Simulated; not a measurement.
# Pr2Zn2, PBE +U: a self-consistent calculation at fixed positions

Program: an electronic-structure code (development build), plane waves with its own PAW datasets. The cell matches entry 1537619 of the Crystallography Open Database, at 0.974 times its volume per atom.

## Input

Lengths are in Å, energies in eV and positions fractional. Keys for the starting density, mixing and convergence are left out.

```yaml
crystal:
  lattice:
    - [3.66017289, 0.0, 3.66017289]
    - [0.0, 3.66017289, 0.0]
    - [3.66017289, 0.0, -3.66017289]
  atoms:
    - { symbol: Pr, position: [0.0, 0.0, 0.0], spin: 2.0 }
    - { symbol: Pr, position: [0.5, 0.0, 0.5], spin: -2.0 }
    - { symbol: Zn, position: [0.0, 0.5, 0.5] }
    - { symbol: Zn, position: [0.5, 0.5, 0.0] }
kpoints:
  mp_grid: { grid: [4, 5, 4], shift: [0.0, 0.0, 0.0] }
magnetization:
  spin_polarized: true
scf:
  occupations: { method: fermi_dirac }
hamiltonian:
  pseudopotentials: { kind: paw }
  xc: pbe
  hubbard:
    projectors: all-electron-ortho-atomic
    sites: [{ species: Pr, l: f, u: 6.16, j: 0.98 }]
basis:
  ecutwfc: 420
```

## Result

- Free energy: -20508.0732 eV per cell, -5127.0183 eV per atom (its zero depends on the PAW datasets)
- Energy extrapolated to zero smearing: -20508.0025 eV per cell
- Valence electrons: 50
- k-points at the start of the run: 42 (the crystal's symmetry wasn't imposed)
- Spin: collinear, with every site's spin moment under 0.01 μB

Electrons near each atom are the smooth valence density's integral over a sphere (radii in Å: Pr 1.40, Zn 1.40). The spheres may overlap, only waves up to 11 Å⁻¹ are summed, and the values aren't ionic charges.

| Atom | Electrons |
|---|---|
| Pr 1 | 10.39 |
| Pr 2 | 10.39 |
| Zn 3 | 11.26 |
| Zn 4 | 11.26 |

Long-wave Fourier components of the smooth valence density, as its integral over the cell times exp(-iG·r), in electrons:

| h k l | d, Å | Re | Im |
|---|---|---|---|
| 0 1 0 | 3.660 | -4.50 | 0.00 |
| 1 0 1 | 3.660 | -4.49 | 0.00 |
| 1 0 -1 | 3.660 | -4.49 | 0.00 |
| 0 0 2 | 2.588 | 24.1 | 0.00 |
| 1 1 1 | 2.588 | 24.1 | 0.00 |
| 1 1 -1 | 2.588 | 24.1 | 0.00 |
| 1 -1 1 | 2.588 | 24.1 | 0.00 |
| 1 -1 -1 | 2.588 | 24.1 | 0.00 |
| 2 0 0 | 2.588 | 24.1 | 0.00 |
| 0 1 2 | 2.113 | -7.49 | 0.00 |
| 0 1 -2 | 2.113 | -7.49 | 0.00 |
| 2 1 0 | 2.113 | -7.49 | 0.00 |
| 2 -1 0 | 2.113 | -7.36 | 0.00 |
| 0 2 0 | 1.830 | 15.3 | 0.00 |

This state isn't known to be the ground state. An open f shell has many self-consistent states, and a run often ends in a higher one.
